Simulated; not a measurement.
# Sn8Br4, r2SCAN: a self-consistent calculation at fixed positions

Program: an electronic-structure code (development build), plane waves with its own PAW datasets. The cell is a known structure type with other elements put in, then strained and with its atoms displaced. It was generated, and needn't be a real material.

## Input

Lengths are in Å, energies in eV and positions fractional. Keys for the starting density, mixing and convergence are left out.

```yaml
crystal:
  lattice:
    - [0.028752, 6.199082, -0.045371]
    - [-0.148995, -3.17637, 10.365278]
    - [5.482096, 3.124639, -0.092082]
  atoms:
    - { symbol: Sn, position: [0.409575, 0.833742, 0.006983] }
    - { symbol: Sn, position: [0.576637, 0.161415, 0.996502] }
    - { symbol: Sn, position: [0.826082, 0.662238, 0.492054] }
    - { symbol: Sn, position: [0.673027, 0.329678, 0.49962] }
    - { symbol: Sn, position: [0.829838, 0.004031, 0.348021] }
    - { symbol: Sn, position: [0.161753, 0.992194, 0.662783] }
    - { symbol: Sn, position: [0.422485, 0.501251, 0.167033] }
    - { symbol: Sn, position: [0.07821, 0.491501, 0.834045] }
    - { symbol: Br, position: [0.111279, 0.251552, 0.020512] }
    - { symbol: Br, position: [0.876427, 0.743814, 0.004787] }
    - { symbol: Br, position: [0.119906, 0.242845, 0.492881] }
    - { symbol: Br, position: [0.362432, 0.744349, 0.506082] }
kpoints:
  mp_grid: { grid: [4, 2, 4], shift: [0.5, 0.5, 0.5] }
magnetization:
  spin_polarized: false
scf:
  occupations: { method: fermi_dirac, width: 0.1035 }
  lower_state_search: "off"
hamiltonian:
  pseudopotentials: { kind: paw }
  xc: r2scan
basis:
  ecutwfc: 500
```

## Result

- Free energy: -59477.4758 eV per cell, -4956.4563 eV per atom (its zero depends on the PAW datasets)
- Energy extrapolated to zero smearing: -59477.3568 eV per cell
- Valence electrons: 140
- k-points at the start of the run: 16
- Spin: not polarised

Electrons near each atom are the smooth valence density's integral over a sphere (radii in Å: Sn 1.40, Br 1.40). The spheres may overlap, only waves up to 11 Å⁻¹ are summed, and the values aren't ionic charges.

| Atom | Electrons |
|---|---|
| Sn 1 | 11.96 |
| Sn 2 | 11.97 |
| Sn 3 | 11.96 |
| Sn 4 | 11.97 |
| Sn 5 | 11.97 |
| Sn 6 | 11.96 |
| Sn 7 | 11.97 |
| Sn 8 | 11.97 |
| Br 9 | 6.14 |
| Br 10 | 6.14 |
| Br 11 | 6.14 |
| Br 12 | 6.14 |

Long-wave Fourier components of the smooth valence density, as its integral over the cell times exp(-iG·r), in electrons:

| h k l | d, Å | Re | Im |
|---|---|---|---|
| 0 1 0 | 10.339 | 0.10 | -0.41 |
| 0 0 1 | 5.466 | -1.14 | -1.33 |
| 1 -1 1 | 5.269 | -1.73 | -0.90 |
| 1 0 1 | 5.204 | -2.33 | -2.18 |
| 1 -1 0 | 5.199 | -2.64 | -1.03 |
| 1 0 0 | 5.199 | -0.21 | 1.71 |
| 0 2 0 | 5.170 | 2.66 | -0.46 |
| 0 1 -1 | 4.884 | -1.08 | -0.52 |
| 0 1 1 | 4.782 | -0.93 | 0.74 |
| 1 -2 1 | 4.311 | 4.18 | 4.90 |
| 1 -2 0 | 4.237 | 1.00 | -5.07 |
| 1 1 0 | 4.237 | 4.92 | 2.08 |
| 1 1 1 | 4.205 | 0.46 | -3.40 |
| 0 2 -1 | 3.805 | 1.65 | -0.43 |

This state isn't known to be the ground state.
